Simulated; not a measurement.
# Mg2Ge2Bi, r2SCAN: a self-consistent calculation at fixed positions

Program: an electronic-structure code (development build), plane waves with its own PAW datasets. The cell is a known structure type with other elements put in, at an estimated volume. It was generated, and needn't be a real material.

## Input

Lengths are in Å, energies in eV and positions fractional. Keys for the starting density, mixing and convergence are left out.

```yaml
crystal:
  lattice:
    - [0.0, 4.579904, 0.0]
    - [4.579904, 0.0, 0.0]
    - [2.289952, 2.289952, -5.555708]
  atoms:
    - { symbol: Mg, position: [0.75, 0.25, 0.5] }
    - { symbol: Mg, position: [0.25, 0.75, 0.5] }
    - { symbol: Ge, position: [0.386, 0.386, 0.228] }
    - { symbol: Ge, position: [0.614, 0.614, 0.772] }
    - { symbol: Bi, position: [0.0, 0.0, 0.0] }
kpoints:
  mp_grid: { grid: [4, 4, 3], shift: [0.5, 0.5, 0.0] }
magnetization:
  spin_polarized: false
scf:
  occupations: { method: fermi_dirac }
  lower_state_search: "off"
hamiltonian:
  pseudopotentials: { kind: paw }
  xc: r2scan
basis:
  ecutwfc: 500
```

## Result

- Free energy: -24869.4366 eV per cell, -4973.8873 eV per atom (its zero depends on the PAW datasets)
- Energy extrapolated to zero smearing: -24869.4030 eV per cell
- Valence electrons: 63
- k-points at the start of the run: 16
- Spin: not polarised

Electrons near each atom are the smooth valence density's integral over a sphere (radii in Å: Mg 1.40, Ge 1.40, Bi 1.40). The spheres may overlap, only waves up to 11 Å⁻¹ are summed, and the values aren't ionic charges.

| Atom | Electrons |
|---|---|
| Mg 1 | 8.93 |
| Mg 2 | 8.93 |
| Ge 3 | 12.89 |
| Ge 4 | 12.89 |
| Bi 5 | 12.66 |

Long-wave Fourier components of the smooth valence density, as its integral over the cell times exp(-iG·r), in electrons:

| h k l | d, Å | Re | Im |
|---|---|---|---|
| 0 0 1 | 5.556 | -1.95 | 0.00 |
| 0 1 0 | 4.234 | -6.66 | 0.00 |
| 0 1 1 | 4.234 | -6.66 | 0.00 |
| 1 0 0 | 4.234 | -6.66 | 0.00 |
| 1 0 1 | 4.234 | -6.66 | 0.00 |
| 1 1 1 | 3.239 | 14.1 | 0.00 |
| 1 -1 0 | 3.239 | 14.1 | 0.00 |
| 0 1 2 | 2.880 | 17.9 | 0.00 |
| 0 1 -1 | 2.880 | 17.9 | 0.00 |
| 1 0 2 | 2.880 | 17.9 | 0.00 |
| 1 0 -1 | 2.880 | 17.9 | 0.00 |
| 1 1 0 | 2.798 | 23.5 | 0.00 |
| 1 1 2 | 2.798 | 23.5 | 0.00 |
| 1 -1 1 | 2.798 | 23.5 | 0.00 |

This state isn't known to be the ground state.
